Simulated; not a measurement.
# Pt4Sb4Se4, r2SCAN: a self-consistent calculation at fixed positions

Program: an electronic-structure code (development build), plane waves with its own PAW datasets. The cell is a known structure type with other elements put in, at an estimated volume. It was generated, and needn't be a real material.

## Input

Lengths are in Å, energies in eV and positions fractional. Keys for the starting density, mixing and convergence are left out.

```yaml
crystal:
  lattice:
    - [6.299377, 0.0, 0.0]
    - [0.0, 6.299377, 0.0]
    - [0.0, 0.0, 6.299377]
  atoms:
    - { symbol: Pt, position: [0.2539, 0.7461, 0.2461] }
    - { symbol: Pt, position: [0.2461, 0.2539, 0.7461] }
    - { symbol: Pt, position: [0.7539, 0.7539, 0.7539] }
    - { symbol: Pt, position: [0.7461, 0.2461, 0.2539] }
    - { symbol: Sb, position: [0.12677, 0.12677, 0.12677] }
    - { symbol: Sb, position: [0.37323, 0.87323, 0.62677] }
    - { symbol: Sb, position: [0.62677, 0.37323, 0.87323] }
    - { symbol: Sb, position: [0.87323, 0.62677, 0.37323] }
    - { symbol: Se, position: [0.63232, 0.86768, 0.13232] }
    - { symbol: Se, position: [0.86768, 0.13232, 0.63232] }
    - { symbol: Se, position: [0.13232, 0.63232, 0.86768] }
    - { symbol: Se, position: [0.36768, 0.36768, 0.36768] }
kpoints:
  mp_grid: { grid: [3, 3, 3], shift: [0.5, 0.5, 0.5] }
magnetization:
  spin_polarized: false
scf:
  occupations: { method: fermi_dirac }
  lower_state_search: "off"
hamiltonian:
  pseudopotentials: { kind: paw }
  xc: r2scan
basis:
  ecutwfc: 500
```

## Result

- Free energy: -98061.6671 eV per cell, -8171.8056 eV per atom (its zero depends on the PAW datasets)
- Energy extrapolated to zero smearing: -98061.5582 eV per cell
- Valence electrons: 196
- k-points at the start of the run: 4
- Spin: not polarised

Electrons near each atom are the smooth valence density's integral over a sphere (radii in Å: Pt 1.40, Sb 1.40, Se 1.40). The spheres may overlap, only waves up to 11 Å⁻¹ are summed, and the values aren't ionic charges.

| Atom | Electrons |
|---|---|
| Pt 1 | 17.16 |
| Pt 2 | 17.16 |
| Pt 3 | 17.16 |
| Pt 4 | 17.16 |
| Sb 5 | 13.18 |
| Sb 6 | 13.18 |
| Sb 7 | 13.18 |
| Sb 8 | 13.18 |
| Se 9 | 15.13 |
| Se 10 | 15.13 |
| Se 11 | 15.13 |
| Se 12 | 15.13 |

Long-wave Fourier components of the smooth valence density, as the integral over the cell of the density times exp(-iG·r), in electrons:

| h k l | d, Å | Re | Im |
|---|---|---|---|
| 0 1 1 | 4.454 | 0.00 | 4.75 |
| 0 1 -1 | 4.454 | 0.00 | 4.75 |
| 1 0 1 | 4.454 | 0.00 | 4.75 |
| 1 0 -1 | 4.454 | 0.00 | -4.75 |
| 1 1 0 | 4.454 | 0.00 | 4.75 |
| 1 -1 0 | 4.454 | 0.00 | 4.75 |
| 1 1 1 | 3.637 | -0.91 | -16.3 |
| 1 1 -1 | 3.637 | -0.91 | 16.3 |
| 1 -1 1 | 3.637 | -0.91 | 16.3 |
| 1 -1 -1 | 3.637 | -0.91 | -16.3 |
| 0 0 2 | 3.150 | -50.4 | 0.00 |
| 0 2 0 | 3.150 | -50.4 | 0.00 |
| 2 0 0 | 3.150 | -50.4 | 0.00 |
| 0 1 2 | 2.817 | 0.00 | -51.3 |

This state isn't known to be the ground state.
